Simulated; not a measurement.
# O6Cu3LuBa2, a composed functional +U: a self-consistent calculation at fixed positions

Program: an electronic-structure code (development build), plane waves with its own PAW datasets. The cell is strained, with displaced atoms. It was generated, and needn't be a real material.

## Input

Lengths are in Å, energies in eV and positions fractional. Keys for the starting density, mixing and convergence are left out.

```yaml
crystal:
  lattice:
    - [3.8568, 0.029445, -0.019285]
    - [0.029445, 3.889894, 0.032829]
    - [-0.05947, 0.101233, 12.004008]
  atoms:
    - { symbol: O, position: [0.016581, 0.00469, 0.158775] }
    - { symbol: O, position: [0.98862, 0.00787, 0.844592] }
    - { symbol: Cu, position: [0.007582, 0.995688, 0.359561] }
    - { symbol: Cu, position: [0.005191, 0.998812, 0.639474] }
    - { symbol: Lu, position: [0.513073, 0.488387, 0.500401] }
    - { symbol: Ba, position: [0.497201, 0.498293, 0.196888] }
    - { symbol: Ba, position: [0.516231, 0.506471, 0.798499] }
    - { symbol: Cu, position: [0.995571, 0.982797, 0.993908] }
    - { symbol: O, position: [0.007095, 0.512381, 0.377589] }
    - { symbol: O, position: [0.50812, 0.008628, 0.38452] }
    - { symbol: O, position: [0.001599, 0.477528, 0.615833] }
    - { symbol: O, position: [0.516261, 0.026152, 0.623864] }
kpoints:
  mp_grid: { grid: [5, 5, 2], shift: [0.5, 0.0, 0.5] }
magnetization:
  spin_polarized: false
scf:
  occupations: { method: fermi_dirac }
  lower_state_search: "off"
hamiltonian:
  pseudopotentials: { kind: paw }
  xc:
    exchange: { pbe: { weight: 1.0, kappa: 0.874, mu: 0.2733 } }
    correlation: lyp
  hubbard:
    projectors: all-electron-ortho-atomic
    sites: [{ species: Cu, l: d, u_eff: 3.58 }]
basis:
  ecutwfc: 420
```

## Result

- Free energy: -50180.2629 eV per cell, -4181.6886 eV per atom (its zero depends on the PAW datasets)
- Energy extrapolated to zero smearing: -50180.2343 eV per cell
- Valence electrons: 138
- k-points at the start of the run: 25
- Spin: not polarised

Electrons near each atom are the smooth valence density's integral over a sphere (radii in Å: O 0.95, Cu 1.40, Lu 1.40, Ba 1.40). The spheres may overlap, only waves up to 11 Å⁻¹ are summed, and the values aren't ionic charges.

| Atom | Electrons |
|---|---|
| O 1 | 5.61 |
| O 2 | 5.66 |
| Cu 3 | 19.14 |
| Cu 4 | 19.18 |
| Lu 5 | 22.88 |
| Ba 6 | 7.40 |
| Ba 7 | 7.40 |
| Cu 8 | 18.90 |
| O 9 | 5.70 |
| O 10 | 5.70 |
| O 11 | 5.72 |
| O 12 | 5.72 |

Eigenvalues of the Hubbard occupation matrices (for one spin):

- Cu 3 3d: 0.78 0.97 0.99 0.99 1.00
- Cu 4 3d: 0.79 0.97 0.99 0.99 1.00
- Cu 8 3d: 0.87 1.00 1.00 1.00 1.00

Long-wave Fourier components of the smooth valence density, as its integral over the cell times exp(-iG·r), in electrons:

| h k l | d, Å | Re | Im |
|---|---|---|---|
| 0 0 1 | 12.002 | -34.3 | 0.75 |
| 0 0 2 | 6.001 | 18.4 | 0.92 |
| 0 0 3 | 4.001 | 18.6 | 2.09 |
| 0 1 0 | 3.889 | 28.7 | -0.84 |
| 1 0 0 | 3.856 | 28.8 | 1.52 |
| 0 1 1 | 3.718 | 18.6 | 4.35 |
| 1 0 -1 | 3.682 | 19.2 | -0.74 |
| 0 1 -1 | 3.682 | 16.2 | 2.88 |
| 1 0 1 | 3.661 | 15.6 | -0.56 |
| 0 1 2 | 3.289 | -8.00 | 1.57 |
| 1 0 -2 | 3.259 | -5.32 | 0.43 |
| 0 1 -2 | 3.239 | -4.02 | -1.24 |
| 1 0 2 | 3.229 | -6.23 | 3.45 |
| 0 0 4 | 3.001 | -17.6 | 2.33 |

This state isn't known to be the ground state.
